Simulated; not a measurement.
# Cl6Mo2, PBE +U: a self-consistent calculation at fixed positions

Program: an electronic-structure code (development build), plane waves with its own PAW datasets. The cell is a known structure type with other elements put in, then strained and with its atoms displaced. It was generated, and needn't be a real material.

## Input

Lengths are in Å, energies in eV and positions fractional. Keys for the starting density, mixing and convergence are left out.

```yaml
crystal:
  lattice:
    - [6.985187, 0.103469, -0.083182]
    - [-2.866263, 5.45775, 0.110876]
    - [-2.982995, 2.040936, 5.350545]
  atoms:
    - { symbol: Cl, position: [0.744049, 0.64039, 0.190644] }
    - { symbol: Cl, position: [0.789732, 0.90885, 0.592834] }
    - { symbol: Cl, position: [0.766169, 0.256773, 0.887471] }
    - { symbol: Cl, position: [0.263837, 0.432276, 0.716555] }
    - { symbol: Cl, position: [0.267191, 0.15841, 0.376925] }
    - { symbol: Cl, position: [0.296417, 0.766022, 0.121711] }
    - { symbol: Mo, position: [0.966594, 0.989924, 0.959964], spin: 2, spin_axis: [-0.97405, -0.22493, -0.0252] }
    - { symbol: Mo, position: [0.423018, 0.492868, 0.480277], spin: 2, spin_axis: [-0.6259, 0.48864, -0.60786] }
kpoints:
  mp_grid: { grid: [3, 4, 4], shift: [0.5, 0.5, 0.5] }
magnetization:
  noncollinear: true
  spin_orbit: false
scf:
  occupations: { method: fermi_dirac }
hamiltonian:
  pseudopotentials: { kind: paw }
  xc: pbe
  hubbard:
    sites: [{ species: Mo, l: d, u_eff: 3.61 }]
    projectors: all-electron-ortho-atomic
basis:
  ecutwfc: 420
```

## Result

- Free energy: -16387.3740 eV per cell, -2048.4218 eV per atom (its zero depends on the PAW datasets)
- Energy extrapolated to zero smearing: -16387.3740 eV per cell
- Valence electrons: 70
- k-points at the start of the run: 48
- Spin: spinor wavefunctions
- Total spin moment of the cell: about (-5.6, 0.7, -2.0) μB

Electrons near each atom are the smooth valence density's integral over a sphere (radii in Å: Cl 1.28, Mo 1.40). The spheres may overlap, only waves up to 11 Å⁻¹ are summed, and the values aren't ionic charges. The spin moments are the program's own, under a smooth weight round each atom that overlaps its neighbours', so an atom can show some of a neighbour's spin and they needn't add up to the total.

| Atom | Electrons | Spin moment (x, y, z), μB |
|---|---|---|
| Cl 1 | 6.30 | -0.09, 0.01, -0.03 |
| Cl 2 | 6.28 | -0.08, 0.01, -0.03 |
| Cl 3 | 6.26 | -0.06, 0.01, -0.02 |
| Cl 4 | 6.46 | -0.17, 0.02, -0.06 |
| Cl 5 | 6.40 | -0.13, 0.01, -0.05 |
| Cl 6 | 6.44 | -0.15, 0.02, -0.05 |
| Mo 7 | 12.44 | -1.95, 0.24, -0.69 |
| Mo 8 | 13.10 | -1.75, 0.20, -0.62 |

Eigenvalues of the Hubbard occupation matrices (spin and orbital together):

- Mo 7 4d: 0.10 0.11 0.12 0.25 0.27 0.38 0.40 0.98 0.98 0.98
- Mo 8 4d: 0.14 0.17 0.17 0.30 0.31 0.38 0.39 0.96 0.96 0.97

Long-wave Fourier components of the smooth valence density, as the integral over the cell of the density times exp(-iG·r), in electrons:

| h k l | d, Å | Re | Im |
|---|---|---|---|
| 1 0 0 | 5.928 | 0.08 | -2.71 |
| 0 0 1 | 5.285 | 0.19 | 0.56 |
| 1 -1 -1 | 5.242 | -1.26 | -4.38 |
| 0 1 0 | 5.091 | -0.64 | 0.52 |
| 1 0 -1 | 4.737 | 22.3 | 4.01 |
| 0 1 1 | 4.649 | 22.7 | 5.94 |
| 1 -1 0 | 4.545 | 23.7 | 8.88 |
| 2 -1 -1 | 3.462 | 12.7 | 7.32 |
| 1 0 1 | 3.451 | 11.0 | 13.0 |
| 1 1 0 | 3.417 | 13.9 | 7.90 |
| 1 -1 -2 | 3.228 | 7.14 | 0.89 |
| 0 1 -1 | 3.123 | 5.92 | 0.80 |
| 1 -2 -1 | 3.081 | 2.79 | -0.26 |
| 2 0 -1 | 3.012 | 2.56 | -5.14 |

This state isn't known to be the ground state.
